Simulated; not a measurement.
# C8Ca4, PBE: a self-consistent calculation at fixed positions

Program: an electronic-structure code (development build), plane waves with its own PAW datasets. The cell is strained, with displaced atoms. It was generated, and needn't be a real material.

## Input

Lengths are in Å, energies in eV and positions fractional. Keys for the starting density, mixing and convergence are left out.

```yaml
crystal:
  lattice:
    - [4.3496185, 6.0556791, -0.01563847]
    - [4.31719765, -6.04774605, -0.02163943]
    - [0.19451396, 0.23670224, -4.004548]
  atoms:
    - { symbol: C, position: [0.31385781, 0.04880874, 0.80349424] }
    - { symbol: C, position: [0.68727611, 0.94731934, 0.15579605] }
    - { symbol: Ca, position: [0.51877673, 0.22743782, 0.30342405] }
    - { symbol: Ca, position: [0.48992915, 0.7682711, 0.71744972] }
    - { symbol: Ca, position: [0.98903169, 0.76129068, 0.23945047] }
    - { symbol: Ca, position: [0.00680517, 0.22582588, 0.7745227] }
    - { symbol: C, position: [0.17807262, 0.93225548, 0.68905032] }
    - { symbol: C, position: [0.80426678, 0.07132978, 0.30059356] }
    - { symbol: C, position: [0.74387072, 0.42451563, 0.68615465] }
    - { symbol: C, position: [0.25147782, 0.56520848, 0.31708864] }
    - { symbol: C, position: [0.73829404, 0.57251611, 0.82379729] }
    - { symbol: C, position: [0.25858023, 0.43253372, 0.20133633] }
kpoints:
  mp_grid: { grid: [3, 3, 5], shift: [0.5, 0.0, 0.0] }
magnetization:
  spin_polarized: false
scf:
  occupations: { method: fermi_dirac }
  lower_state_search: "off"
hamiltonian:
  pseudopotentials: { kind: paw }
  xc: pbe
basis:
  ecutwfc: 420
```

## Result

- Free energy: -9272.0201 eV per cell, -772.6683 eV per atom (its zero depends on the PAW datasets)
- Energy extrapolated to zero smearing: -9272.0201 eV per cell
- Valence electrons: 72
- k-points at the start of the run: 23
- Spin: not polarised

Electrons near each atom are the smooth valence density's integral over a sphere (radii in Å: C 1.06, Ca 1.40). The spheres may overlap, only waves up to 11 Å⁻¹ are summed, and the values aren't ionic charges.

| Atom | Electrons |
|---|---|
| C 1 | 4.32 |
| C 2 | 4.33 |
| Ca 3 | 8.40 |
| Ca 4 | 8.38 |
| Ca 5 | 8.37 |
| Ca 6 | 8.35 |
| C 7 | 4.34 |
| C 8 | 4.34 |
| C 9 | 4.26 |
| C 10 | 4.63 |
| C 11 | 4.24 |
| C 12 | 4.61 |

Long-wave Fourier components of the smooth valence density, as its integral over the cell times exp(-iG·r), in electrons:

| h k l | d, Å | Re | Im |
|---|---|---|---|
| 1 0 0 | 7.038 | -0.65 | 0.82 |
| 0 1 0 | 7.034 | 4.40 | -0.01 |
| 1 -1 0 | 6.041 | -1.15 | 0.23 |
| 1 1 0 | 4.327 | 1.31 | 0.46 |
| 0 0 1 | 4.004 | -1.69 | 0.25 |
| 2 -1 0 | 3.652 | 6.57 | -0.73 |
| 1 -2 0 | 3.651 | -1.83 | -0.52 |
| 1 0 1 | 3.601 | 3.52 | 0.69 |
| 2 0 0 | 3.519 | 5.98 | -1.02 |
| 0 2 0 | 3.517 | -9.77 | -1.20 |
| 0 1 1 | 3.493 | 0.20 | 1.65 |
| 0 1 -1 | 3.467 | 0.81 | -0.31 |
| 1 -1 1 | 3.431 | -1.69 | 2.63 |
| 1 0 -1 | 3.370 | 1.86 | 1.30 |

This state isn't known to be the ground state.
